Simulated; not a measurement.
# Ba2YCu4O8, PBE +U: a self-consistent calculation at fixed positions

Program: an electronic-structure code (development build), plane waves with its own PAW datasets. The cell matches entry 1559344 of the Crystallography Open Database, at 1.032 times its volume per atom.

## Input

Lengths are in Å, energies in eV and positions fractional. Keys for the starting density, mixing and convergence are left out.

```yaml
crystal:
  lattice:
    - [-3.87380106, 0.0, 0.0]
    - [0.0, -1.95407701, 13.71592317]
    - [0.0, 1.95407701, 13.71592317]
  atoms:
    - { symbol: Ba, position: [0.5, 0.6367, 0.6367] }
    - { symbol: Ba, position: [0.5, 0.3633, 0.3633] }
    - { symbol: "Y", position: [0.5, 0.5, 0.5] }
    - { symbol: Cu, position: [0.0, 0.2123, 0.2123], spin: 1.0 }
    - { symbol: Cu, position: [0.0, 0.7877, 0.7877], spin: -1.0 }
    - { symbol: Cu, position: [0.0, 0.0613, 0.0613], spin: 1.0 }
    - { symbol: Cu, position: [0.0, 0.9387, 0.9387], spin: -1.0 }
    - { symbol: O, position: [0.0, 0.1447, 0.1447] }
    - { symbol: O, position: [0.0, 0.8553, 0.8553] }
    - { symbol: O, position: [0.5, 0.0526, 0.0526] }
    - { symbol: O, position: [0.5, 0.9474, 0.9474] }
    - { symbol: O, position: [0.0, 0.5537, 0.5537] }
    - { symbol: O, position: [0.0, 0.4463, 0.4463] }
    - { symbol: O, position: [0.0, 0.7194, 0.7194] }
    - { symbol: O, position: [0.0, 0.2806, 0.2806] }
kpoints:
  mp_grid: { grid: [5, 5, 5], shift: [0.0, 0.5, 0.5] }
magnetization:
  spin_polarized: true
scf:
  occupations: { method: fermi_dirac, width: 0.0312 }
hamiltonian:
  pseudopotentials: { kind: paw }
  xc: pbe
  hubbard:
    projectors: all-electron-ortho-atomic
    sites: [{ species: Cu, l: d, u_eff: 1.82 }]
basis:
  ecutwfc: 420
```

## Result

- Free energy: -46791.3855 eV per cell, -3119.4257 eV per atom (its zero depends on the PAW datasets)
- Energy extrapolated to zero smearing: -46791.3810 eV per cell
- Valence electrons: 155
- k-points at the start of the run: 27
- Spin: collinear
- Total spin moment of the cell: about -0.4 μB

Electrons near each atom are the smooth valence density's integral over a sphere (radii in Å: Ba 1.40, Y 1.40, Cu 1.40, O 0.95). The spheres may overlap, only waves up to 11 Å⁻¹ are summed, and the values aren't ionic charges. The spin moments are the program's own, from other spheres that don't overlap.

| Atom | Electrons | Spin moment, μB |
|---|---|---|
| Ba 1 | 7.37 | 0.00 |
| Ba 2 | 7.37 | 0.00 |
| Y 3 | 8.88 | 0.00 |
| Cu 4 | 19.30 | -0.12 |
| Cu 5 | 19.30 | -0.12 |
| Cu 6 | 19.07 | 0.01 |
| Cu 7 | 19.07 | -0.04 |
| O 8 | 5.62 | -0.02 |
| O 9 | 5.62 | -0.03 |
| O 10 | 5.66 | 0.01 |
| O 11 | 5.66 | -0.01 |
| O 12 | 5.66 | 0.00 |
| O 13 | 5.66 | -0.01 |
| O 14 | 5.62 | -0.02 |
| O 15 | 5.62 | -0.02 |

Long-wave Fourier components of the smooth valence density, as its integral over the cell times exp(-iG·r), in electrons:

| h k l | d, Å | Re | Im |
|---|---|---|---|
| 0 1 1 | 13.716 | 6.03 | 0.00 |
| 0 2 2 | 6.858 | 19.4 | 0.00 |
| 0 3 3 | 4.572 | -20.7 | 0.00 |
| 1 0 0 | 3.874 | 67.2 | 0.00 |
| 0 0 1 | 3.869 | 28.0 | 0.00 |
| 0 1 0 | 3.869 | 28.0 | 0.00 |
| 1 1 1 | 3.728 | -22.3 | 0.00 |
| 1 -1 -1 | 3.728 | -22.3 | 0.00 |
| 0 1 2 | 3.594 | -9.81 | 0.00 |
| 0 2 1 | 3.594 | -9.81 | 0.00 |
| 0 4 4 | 3.429 | -38.5 | 0.00 |
| 1 2 2 | 3.373 | 18.7 | 0.00 |
| 1 -2 -2 | 3.373 | 18.7 | 0.00 |
| 0 3 2 | 3.183 | 5.74 | 0.00 |

This state isn't known to be the ground state.
